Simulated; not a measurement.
# Ti4Cr2N10, PBE: a self-consistent calculation at fixed positions

Program: an electronic-structure code (development build), plane waves with its own PAW datasets. The cell is a known structure type with other elements put in, then strained and with its atoms displaced. It was generated, and needn't be a real material.

## Input

Lengths are in Å, energies in eV and positions fractional. Keys for the starting density, mixing and convergence are left out.

```yaml
crystal:
  lattice:
    - [4.3e-05, 5.177971, 2.0e-06]
    - [5.17576, -2.588943, -5.0e-06]
    - [2.679314, 2.0e-05, -6.763627]
  atoms:
    - { symbol: Ti, position: [0.645939, 0.271284, 0.767124] }
    - { symbol: Ti, position: [0.378424, 0.738776, 0.731422] }
    - { symbol: Ti, position: [0.378973, 0.750289, 0.229697] }
    - { symbol: Ti, position: [0.637287, 0.268797, 0.27722] }
    - { symbol: Cr, position: [0.002839, 0.989201, 0.993376] }
    - { symbol: Cr, position: [0.994115, 0.006695, 0.504523] }
    - { symbol: "N", position: [0.024321, 0.364808, 0.341826] }
    - { symbol: "N", position: [0.646304, 0.594462, 0.156158] }
    - { symbol: "N", position: [0.958503, 0.613241, 0.662576] }
    - { symbol: "N", position: [0.35173, 0.386063, 0.845633] }
    - { symbol: "N", position: [0.260157, 0.83962, 0.946058] }
    - { symbol: "N", position: [0.42504, 0.174372, 0.555777] }
    - { symbol: "N", position: [0.751956, 0.174667, 0.050405] }
    - { symbol: "N", position: [0.570687, 0.834649, 0.452515] }
    - { symbol: "N", position: [0.816493, 0.001613, 0.74315] }
    - { symbol: "N", position: [0.190072, 0.999848, 0.253807] }
kpoints:
  mp_grid: { grid: [4, 4, 3], shift: [0.0, 0.5, 0.0] }
magnetization:
  spin_polarized: false
scf:
  occupations: { method: fermi_dirac }
  lower_state_search: "off"
hamiltonian:
  pseudopotentials: { kind: paw }
  xc: pbe
basis:
  ecutwfc: 420
```

## Result

- Free energy: -20598.0943 eV per cell, -1287.3809 eV per atom (its zero depends on the PAW datasets)
- Energy extrapolated to zero smearing: -20597.9486 eV per cell
- Valence electrons: 126
- k-points at the start of the run: 24
- Spin: not polarised

Electrons near each atom are the smooth valence density's integral over a sphere (radii in Å: Ti 1.40, Cr 1.40, N 1.02). The spheres may overlap, only waves up to 11 Å⁻¹ are summed, and the values aren't ionic charges.

| Atom | Electrons |
|---|---|
| Ti 1 | 11.81 |
| Ti 2 | 11.67 |
| Ti 3 | 11.39 |
| Ti 4 | 11.98 |
| Cr 5 | 13.69 |
| Cr 6 | 13.92 |
| N 7 | 4.81 |
| N 8 | 4.84 |
| N 9 | 4.83 |
| N 10 | 4.78 |
| N 11 | 4.79 |
| N 12 | 4.77 |
| N 13 | 4.73 |
| N 14 | 4.81 |
| N 15 | 4.80 |
| N 16 | 4.68 |

Long-wave Fourier components of the smooth valence density, as its integral over the cell times exp(-iG·r), in electrons:

| h k l | d, Å | Re | Im |
|---|---|---|---|
| 0 0 1 | 6.764 | -0.62 | 1.36 |
| 0 1 1 | 4.856 | -1.38 | 1.86 |
| 0 1 0 | 4.812 | 24.1 | -0.84 |
| 1 0 0 | 4.560 | -3.73 | 2.14 |
| 1 -1 0 | 4.560 | -3.62 | -0.19 |
| 1 0 1 | 4.130 | -0.06 | -0.24 |
| 1 -1 -1 | 4.130 | 0.77 | -2.85 |
| 1 0 -1 | 3.508 | -0.07 | -2.15 |
| 1 -1 1 | 3.508 | 0.22 | -0.83 |
| 0 1 2 | 3.423 | 34.2 | 0.52 |
| 0 0 2 | 3.382 | -12.2 | 0.54 |
| 0 1 -1 | 3.377 | 0.03 | 1.51 |
| 1 0 2 | 2.976 | 31.6 | -0.61 |
| 1 -1 -2 | 2.976 | 31.5 | 0.39 |

This state isn't known to be the ground state.
